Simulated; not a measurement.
# Ag2BSiEu, PBE with spin-orbit coupling: a self-consistent calculation at fixed positions

Program: an electronic-structure code (development build), plane waves with its own PAW datasets. The cell is a crystal's, with a point defect. It was generated, and needn't be a real material.

## Input

Lengths are in Å, energies in eV and positions fractional. Keys for the starting density, mixing and convergence are left out.

```yaml
crystal:
  lattice:
    - [0.002762, 4.073493, 0.000297]
    - [4.059046, 0.002762, -0.005525]
    - [2.037629, 2.037766, -4.95201]
  atoms:
    - { symbol: Ag, position: [0.754349, 0.250337, 0.510293] }
    - { symbol: Ag, position: [0.217678, 0.737163, 0.507254] }
    - { symbol: B, position: [0.38472, 0.368955, 0.231508] }
    - { symbol: Si, position: [0.609696, 0.639555, 0.746391] }
    - { symbol: Eu, position: [0.024584, 0.978748, 0.987349], spin: 7, spin_axis: [-0.48665, 0.69711, -0.5265] }
kpoints:
  mp_grid: { grid: [5, 5, 4], shift: [0.0, 0.0, 0.0] }
magnetization:
  noncollinear: true
  spin_orbit: true
scf:
  occupations: { method: fermi_dirac }
hamiltonian:
  pseudopotentials: { kind: paw_fr }
  xc: pbe
basis:
  ecutwfc: 420
```

## Result

- Free energy: -24752.3112 eV per cell, -4950.4622 eV per atom (its zero depends on the PAW datasets)
- Energy extrapolated to zero smearing: -24752.2337 eV per cell
- Valence electrons: 62
- k-points at the start of the run: 100
- Spin: spinor wavefunctions
- Total spin moment of the cell: about (-1.1, -2.9, -5.9) μB

Electrons near each atom are the smooth valence density's integral over a sphere (radii in Å: Ag 1.40, B 1.15, Si 1.40, Eu 1.40). The spheres may overlap, only waves up to 11 Å⁻¹ are summed, and the values aren't ionic charges. The spin moments are the program's own, under a smooth weight round each atom that overlaps its neighbours', so an atom can show some of a neighbour's spin and they needn't add up to the total.

| Atom | Electrons | Spin moment (x, y, z), μB |
|---|---|---|
| Ag 1 | 18.49 | 0.00, 0.00, 0.00 |
| Ag 2 | 18.49 | 0.00, 0.00, 0.00 |
| B 3 | 2.43 | 0.00, 0.00, 0.00 |
| Si 4 | 3.91 | 0.00, 0.00, 0.00 |
| Eu 5 | 14.82 | -1.05, -2.65, -5.48 |

Long-wave Fourier components of the smooth valence density, as its integral over the cell times exp(-iG·r), in electrons:

| h k l | d, Å | Re | Im |
|---|---|---|---|
| 0 0 1 | 4.949 | -18.6 | 3.16 |
| 1 0 0 | 3.767 | 11.9 | -1.56 |
| 1 0 1 | 3.767 | 5.40 | -1.19 |
| 0 1 1 | 3.759 | 9.87 | 2.32 |
| 0 1 0 | 3.752 | 7.80 | 1.54 |
| 1 1 1 | 2.877 | -12.6 | -1.06 |
| 1 -1 0 | 2.873 | -13.3 | -3.76 |
| 1 0 -1 | 2.564 | 6.66 | -2.60 |
| 1 0 2 | 2.564 | 12.3 | 0.41 |
| 0 1 2 | 2.564 | 7.45 | 2.88 |
| 0 1 -1 | 2.557 | 10.0 | 0.14 |
| 1 1 2 | 2.489 | 29.2 | 1.09 |
| 1 -1 -1 | 2.487 | 29.0 | -0.25 |
| 1 1 0 | 2.486 | 29.0 | 2.92 |

This state isn't known to be the ground state.
